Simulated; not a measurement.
# Mn2Si2Cl, PBE0: a self-consistent calculation at fixed positions

Program: an electronic-structure code (development build), plane waves with its own PAW datasets. The cell is a known structure type with other elements put in, then strained and with its atoms displaced. It was generated, and needn't be a real material.

## Input

Lengths are in Å, energies in eV and positions fractional. Keys for the starting density, mixing and convergence are left out.

```yaml
crystal:
  lattice:
    - [0.079459, 3.816765, -0.100824]
    - [3.916452, 0.079459, 0.090294]
    - [1.887401, 2.07156, -4.797368]
  atoms:
    - { symbol: Mn, position: [0.732576, 0.24288, 0.497687], spin: 3.15 }
    - { symbol: Mn, position: [0.271885, 0.741008, 0.50454], spin: -3.15 }
    - { symbol: Si, position: [0.349363, 0.381222, 0.228585] }
    - { symbol: Si, position: [0.615425, 0.630636, 0.751054] }
    - { symbol: Cl, position: [0.994885, 0.014379, 0.019322] }
  symmetry: { detect: false, time_reversal: true }
kpoints:
  mp_grid: { grid: [5, 5, 4], shift: [0, 0, 0] }
magnetization:
  spin_polarized: true
scf:
  occupations: { method: fermi_dirac }
hamiltonian:
  pseudopotentials: { kind: paw }
  xc: pbe0
basis:
  ecutwfc: 420
```

## Result

- Free energy: -10146.2027 eV per cell, -2029.2405 eV per atom (its zero depends on the PAW datasets)
- Valence electrons: 45
- Spin: collinear
- Total spin moment of the cell: about -5.1 μB

Electrons near each atom are the smooth valence density's integral over a sphere (radii in Å: Mn 1.40, Si 1.40, Cl 1.28). The spheres may overlap, only waves up to 11 Å⁻¹ are summed, and the values aren't ionic charges. The spin moments are the program's own, from other spheres that don't overlap.

| Atom | Electrons | Spin moment, μB |
|---|---|---|
| Mn 1 | 14.93 | -2.86 |
| Mn 2 | 14.90 | -2.90 |
| Si 3 | 3.86 | 0.24 |
| Si 4 | 4.01 | 0.23 |
| Cl 5 | 6.22 | 0.04 |

Long-wave Fourier components of the smooth valence density, as its integral over the cell times exp(-iG·r), in electrons:

| h k l | d, Å | Re | Im |
|---|---|---|---|
| 0 0 1 | 4.783 | -20.1 | -0.41 |
| 0 1 0 | 3.682 | 1.75 | -0.30 |
| 1 0 1 | 3.607 | 5.04 | -0.92 |
| 0 1 1 | 3.561 | 1.37 | -0.95 |
| 1 0 0 | 3.476 | -0.65 | -0.05 |
| 1 1 1 | 2.790 | -14.7 | -0.86 |
| 1 -1 0 | 2.672 | -14.5 | 1.87 |
| 0 1 -1 | 2.531 | 4.01 | 0.01 |
| 1 0 2 | 2.513 | 0.16 | -0.26 |
| 0 1 2 | 2.416 | 3.66 | -0.74 |
| 1 1 2 | 2.415 | 20.0 | -0.29 |
| 1 -1 1 | 2.406 | 20.0 | -1.23 |
| 1 1 0 | 2.404 | 19.9 | 0.44 |
| 0 0 2 | 2.392 | 19.4 | -0.93 |

This state isn't known to be the ground state.
